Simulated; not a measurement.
# Si8Li4Ca4, r2SCAN: a self-consistent calculation at fixed positions

Program: an electronic-structure code (development build), plane waves with its own PAW datasets. The cell is strained, with displaced atoms. It was generated, and needn't be a real material.

## Input

Lengths are in Å, energies in eV and positions fractional. Keys for the starting density, mixing and convergence are left out.

```yaml
crystal:
  lattice:
    - [7.908156, -0.043856, 0.00226]
    - [-0.020884, 3.730656, -0.009385]
    - [0.003027, -0.026401, 10.642927]
  atoms:
    - { symbol: Si, position: [0.225757, 0.240614, 0.432781] }
    - { symbol: Si, position: [0.271698, 0.747379, 0.931625] }
    - { symbol: Si, position: [0.728281, 0.242408, 0.063382] }
    - { symbol: Si, position: [0.770254, 0.739518, 0.562426] }
    - { symbol: Li, position: [0.994349, 0.259017, 0.616345] }
    - { symbol: Li, position: [0.512961, 0.744591, 0.110542] }
    - { symbol: Li, position: [0.492814, 0.240344, 0.884779] }
    - { symbol: Li, position: [0.007527, 0.757456, 0.388705] }
    - { symbol: Si, position: [0.662438, 0.243517, 0.669611] }
    - { symbol: Si, position: [0.835055, 0.725033, 0.170662] }
    - { symbol: Si, position: [0.164092, 0.262828, 0.828571] }
    - { symbol: Si, position: [0.333324, 0.748989, 0.326834] }
    - { symbol: Ca, position: [0.133592, 0.247459, 0.133444] }
    - { symbol: Ca, position: [0.366841, 0.744005, 0.643182] }
    - { symbol: Ca, position: [0.624969, 0.25542, 0.362626] }
    - { symbol: Ca, position: [0.859981, 0.748278, 0.864175] }
kpoints:
  mp_grid: { grid: [3, 5, 2], shift: [0.0, 0.5, 0.0] }
magnetization:
  spin_polarized: false
scf:
  occupations: { method: gaussian, width: 0.0176 }
  lower_state_search: "off"
hamiltonian:
  pseudopotentials: { kind: paw }
  xc: r2scan
basis:
  ecutwfc: 500
```

## Result

- Free energy: -13226.8510 eV per cell, -826.6782 eV per atom (its zero depends on the PAW datasets)
- Energy extrapolated to zero smearing: -13226.8503 eV per cell
- Valence electrons: 84
- k-points at the start of the run: 16
- Spin: not polarised

Electrons near each atom are the smooth valence density's integral over a sphere (radii in Å: Si 1.40, Li 1.40, Ca 1.40). The spheres may overlap, only waves up to 11 Å⁻¹ are summed, and the values aren't ionic charges.

| Atom | Electrons |
|---|---|
| Si 1 | 3.44 |
| Si 2 | 3.48 |
| Si 3 | 3.46 |
| Si 4 | 3.43 |
| Li 5 | 2.84 |
| Li 6 | 2.86 |
| Li 7 | 2.87 |
| Li 8 | 2.86 |
| Si 9 | 3.45 |
| Si 10 | 3.44 |
| Si 11 | 3.48 |
| Si 12 | 3.45 |
| Ca 13 | 8.45 |
| Ca 14 | 8.45 |
| Ca 15 | 8.45 |
| Ca 16 | 8.45 |

Long-wave Fourier components of the smooth valence density, as the integral over the cell of the density times exp(-iG·r), in electrons:

| h k l | d, Å | Re | Im |
|---|---|---|---|
| 0 0 1 | 10.643 | 0.53 | 0.42 |
| 1 0 0 | 7.908 | -0.62 | -0.04 |
| 1 0 1 | 6.349 | 8.35 | 0.05 |
| 1 0 -1 | 6.346 | 8.39 | 0.28 |
| 0 0 2 | 5.321 | -2.01 | 0.23 |
| 1 0 2 | 4.416 | -6.89 | 0.07 |
| 1 0 -2 | 4.414 | 8.36 | 1.08 |
| 2 0 0 | 3.954 | -5.32 | -0.48 |
| 0 1 0 | 3.730 | -0.73 | -0.02 |
| 2 0 1 | 3.707 | -16.6 | -0.62 |
| 2 0 -1 | 3.706 | 14.9 | 0.87 |
| 0 0 3 | 3.548 | 0.70 | -0.99 |
| 0 1 -1 | 3.526 | 10.6 | 0.20 |
| 0 1 1 | 3.515 | -10.2 | 0.01 |

This state isn't known to be the ground state.
